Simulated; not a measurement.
# S, PBE: a self-consistent calculation at fixed positions

Program: an electronic-structure code (development build), plane waves with its own PAW datasets. The system is an isolated atom, molecule or cluster in a periodic box.

## Input

Lengths are in Å, energies in eV and positions fractional. Keys for the starting density, mixing and convergence are left out.

```yaml
crystal:
  lattice:
    - [9.237284, 0.0, 0.0]
    - [0.0, 5.361856, 0.0]
    - [0.0, 0.0, 6.349155]
  atoms:
    - { symbol: S, position: [0.441899, 0.28909, 0.009364] }
kpoints:
  mp_grid: { grid: [1, 1, 1], shift: [0.0, 0.0, 0.0] }
magnetization:
  spin_polarized: false
scf:
  occupations: { method: fermi_dirac }
  lower_state_search: "off"
hamiltonian:
  pseudopotentials: { kind: paw }
  xc: pbe
basis:
  ecutwfc: 420
```

## Result

- Free energy: -898.2591 eV per cell, -898.2591 eV per atom (its zero depends on the PAW datasets)
- Energy extrapolated to zero smearing: -898.0686 eV per cell
- Valence electrons: 6
- k-points at the start of the run: 1
- Spin: not polarised

Electrons near each atom are the smooth valence density's integral over a sphere (radii in Å: S 1.32). The spheres may overlap, only waves up to 11 Å⁻¹ are summed, and the values aren't ionic charges.

| Atom | Electrons |
|---|---|
| S 1 | 4.71 |

Long-wave Fourier components of the smooth valence density, as its integral over the cell times exp(-iG·r), in electrons:

| h k l | d, Å | Re | Im |
|---|---|---|---|
| 1 0 0 | 9.237 | -5.08 | -1.94 |
| 0 0 1 | 6.349 | 4.88 | -0.29 |
| 0 1 0 | 5.362 | -1.11 | -4.41 |
| 1 0 1 | 5.232 | -4.24 | -1.34 |
| 1 0 -1 | 5.232 | -4.05 | -1.83 |
| 1 1 0 | 4.637 | -0.49 | 4.11 |
| 1 -1 0 | 4.637 | 2.37 | -3.39 |
| 2 0 0 | 4.619 | 3.04 | 2.72 |
| 0 1 1 | 4.096 | -1.12 | -3.56 |
| 0 1 -1 | 4.096 | -0.69 | -3.67 |
| 1 1 1 | 3.745 | -0.21 | 3.40 |
| 1 1 -1 | 3.745 | -0.60 | 3.35 |
| 1 -1 1 | 3.745 | 1.78 | -2.90 |
| 1 -1 -1 | 3.745 | 2.11 | -2.67 |

This state isn't known to be the ground state.
